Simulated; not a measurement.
# Ge12P12, r2SCAN: a self-consistent calculation at fixed positions

Program: an electronic-structure code (development build), plane waves with its own PAW datasets. The cell is strained, with displaced atoms. It was generated, and needn't be a real material.

## Input

Lengths are in Å, energies in eV and positions fractional. Keys for the starting density, mixing and convergence are left out.

```yaml
crystal:
  lattice:
    - [-0.04223, 7.221074, -0.130148]
    - [7.54106, -1.849416, -0.014958]
    - [1.832545, 0.151082, -9.006327]
  atoms:
    - { symbol: Ge, position: [0.032785, 0.163142, 0.911744] }
    - { symbol: Ge, position: [0.516647, 0.143925, 0.915773] }
    - { symbol: Ge, position: [0.484284, 0.839079, 0.119746] }
    - { symbol: Ge, position: [0.959892, 0.870697, 0.093497] }
    - { symbol: Ge, position: [0.31781, 0.223956, 0.578741] }
    - { symbol: Ge, position: [0.793791, 0.22828, 0.605653] }
    - { symbol: Ge, position: [0.190048, 0.740866, 0.429814] }
    - { symbol: Ge, position: [0.687185, 0.769443, 0.43111] }
    - { symbol: Ge, position: [0.394243, 0.482844, 0.729646] }
    - { symbol: Ge, position: [0.904256, 0.503359, 0.725479] }
    - { symbol: Ge, position: [0.118486, 0.49192, 0.281985] }
    - { symbol: Ge, position: [0.601849, 0.493905, 0.279365] }
    - { symbol: P, position: [0.333586, 0.324844, 0.320985] }
    - { symbol: P, position: [0.826437, 0.309659, 0.331567] }
    - { symbol: P, position: [0.18431, 0.711914, 0.704858] }
    - { symbol: P, position: [0.670016, 0.683372, 0.670225] }
    - { symbol: P, position: [0.34992, 0.321931, 0.936096] }
    - { symbol: P, position: [0.810798, 0.314353, 0.931778] }
    - { symbol: P, position: [0.166196, 0.684763, 0.034641] }
    - { symbol: P, position: [0.665261, 0.706074, 0.047315] }
    - { symbol: P, position: [0.979271, 0.059765, 0.65036] }
    - { symbol: P, position: [0.508601, 0.05965, 0.68718] }
    - { symbol: P, position: [0.470272, 0.908543, 0.355091] }
    - { symbol: P, position: [0.982505, 0.911229, 0.354482] }
kpoints:
  mp_grid: { grid: [3, 3, 2], shift: [0.0, 0.0, 0.0] }
magnetization:
  spin_polarized: false
scf:
  occupations: { method: fermi_dirac }
  lower_state_search: "off"
hamiltonian:
  pseudopotentials: { kind: paw }
  xc: r2scan
basis:
  ecutwfc: 500
```

## Result

- Free energy: -60737.6431 eV per cell, -2530.7351 eV per atom (its zero depends on the PAW datasets)
- Energy extrapolated to zero smearing: -60737.6017 eV per cell
- Valence electrons: 228
- k-points at the start of the run: 10
- Spin: not polarised

Electrons near each atom are the smooth valence density's integral over a sphere (radii in Å: Ge 1.40, P 1.39). The spheres may overlap, only waves up to 11 Å⁻¹ are summed, and the values aren't ionic charges.

| Atom | Electrons |
|---|---|
| Ge 1 | 13.13 |
| Ge 2 | 13.50 |
| Ge 3 | 13.38 |
| Ge 4 | 13.10 |
| Ge 5 | 13.16 |
| Ge 6 | 13.49 |
| Ge 7 | 13.37 |
| Ge 8 | 13.57 |
| Ge 9 | 13.51 |
| Ge 10 | 13.40 |
| Ge 11 | 13.30 |
| Ge 12 | 13.36 |
| P 13 | 4.95 |
| P 14 | 4.56 |
| P 15 | 4.44 |
| P 16 | 4.83 |
| P 17 | 5.16 |
| P 18 | 4.95 |
| P 19 | 4.39 |
| P 20 | 4.91 |
| P 21 | 4.63 |
| P 22 | 4.80 |
| P 23 | 4.91 |
| P 24 | 4.69 |

Long-wave Fourier components of the smooth valence density, as the integral over the cell of the density times exp(-iG·r), in electrons:

| h k l | d, Å | Re | Im |
|---|---|---|---|
| 0 0 1 | 8.990 | -12.1 | 2.99 |
| 0 1 0 | 7.369 | -14.0 | -1.05 |
| 1 0 0 | 6.980 | -4.32 | 0.49 |
| 0 1 1 | 6.380 | 62.7 | -3.48 |
| 1 -1 0 | 5.869 | 1.69 | 4.16 |
| 1 0 1 | 5.751 | -0.06 | 2.98 |
| 1 0 -1 | 5.303 | 2.52 | -1.59 |
| 0 1 -1 | 5.198 | -24.7 | -4.26 |
| 1 -1 -1 | 5.140 | -3.19 | 4.70 |
| 1 -1 1 | 4.717 | 8.09 | -2.62 |
| 1 1 0 | 4.524 | -1.14 | 5.06 |
| 0 0 2 | 4.495 | -6.80 | 0.61 |
| 1 1 1 | 4.371 | -1.36 | -1.64 |
| 0 1 2 | 4.246 | 55.0 | -4.27 |

This state isn't known to be the ground state.
